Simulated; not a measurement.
# O6NiSr2Mo, a composed functional: a self-consistent calculation at fixed positions

Program: an electronic-structure code (development build), plane waves with its own PAW datasets. The cell is a slab in vacuum. It was generated, and needn't be a real material.

## Input

Lengths are in Å, energies in eV and positions fractional. Keys for the starting density, mixing and convergence are left out.

```yaml
crystal:
  lattice:
    - [5.413837, 0.0, 0.0]
    - [2.457454, 4.866699, 0.0]
    - [0.0, 0.0, 16.769311]
  atoms:
    - { symbol: O, position: [0.356769, 0.798667, 0.106781] }
    - { symbol: O, position: [0.489186, 0.592301, 0.223779] }
    - { symbol: O, position: [0.923316, 0.648948, 0.24706] }
    - { symbol: O, position: [0.849309, 0.868854, 0.102252] }
    - { symbol: O, position: [0.830178, 0.366701, 0.1038] }
    - { symbol: O, position: [0.498482, 0.102372, 0.263798] }
    - { symbol: Ni, position: [0.613997, 0.754989, 0.166623], spin: 2.0 }
    - { symbol: Sr, position: [0.36083, 0.341691, 0.109683] }
    - { symbol: Sr, position: [0.932318, 0.091473, 0.249698] }
    - { symbol: Mo, position: [0.022322, 0.045478, 0.03134], spin: 2.0 }
kpoints:
  mp_grid: { grid: [4, 4, 1], shift: [0.0, 0.5, 0.0] }
magnetization:
  spin_polarized: true
scf:
  occupations: { method: cold, width: 0.1771 }
hamiltonian:
  pseudopotentials: { kind: paw }
  xc: { exchange: r2scan, correlation: pbesol }
basis:
  ecutwfc: 500
```

## Result

- Free energy: -21361.9553 eV per cell, -2136.1955 eV per atom (its zero depends on the PAW datasets)
- Energy extrapolated to zero smearing: -21361.9553 eV per cell
- Valence electrons: 88
- k-points at the start of the run: 8
- Spin: collinear
- Total spin moment of the cell: about 2.0 μB

Electrons near each atom are the smooth valence density's integral over a sphere (radii in Å: O 0.95, Ni 1.38, Sr 1.40, Mo 1.40). The spheres may overlap, only waves up to 11 Å⁻¹ are summed, and the values aren't ionic charges. The spin moments are the program's own, from other spheres that don't overlap.

| Atom | Electrons | Spin moment, μB |
|---|---|---|
| O 1 | 5.82 | 0.00 |
| O 2 | 5.69 | -0.28 |
| O 3 | 5.43 | -0.78 |
| O 4 | 5.68 | 0.04 |
| O 5 | 5.65 | 0.06 |
| O 6 | 5.41 | -0.70 |
| Ni 7 | 19.25 | 0.73 |
| Sr 8 | 8.04 | 0.01 |
| Sr 9 | 8.03 | 0.01 |
| Mo 10 | 12.57 | 1.41 |

Long-wave Fourier components of the smooth valence density, as its integral over the cell times exp(-iG·r), in electrons:

| h k l | d, Å | Re | Im |
|---|---|---|---|
| 0 0 1 | 16.769 | 44.4 | -62.7 |
| 0 0 2 | 8.385 | -16.7 | -46.5 |
| 0 0 3 | 5.590 | -18.6 | -5.08 |
| 0 1 0 | 4.867 | 11.1 | 12.5 |
| 1 0 0 | 4.833 | -3.14 | 13.6 |
| 0 1 1 | 4.674 | 20.4 | 2.13 |
| 0 1 -1 | 4.674 | -5.22 | 8.83 |
| 1 0 1 | 4.644 | 15.7 | 13.2 |
| 1 0 -1 | 4.644 | -10.3 | -5.55 |
| 1 1 0 | 4.627 | 2.85 | -11.7 |
| 1 1 1 | 4.460 | -0.81 | -4.87 |
| 1 1 -1 | 4.460 | 13.8 | -13.2 |
| 0 1 2 | 4.209 | 19.4 | -10.2 |
| 0 1 -2 | 4.209 | -7.00 | -10.1 |

This state isn't known to be the ground state.
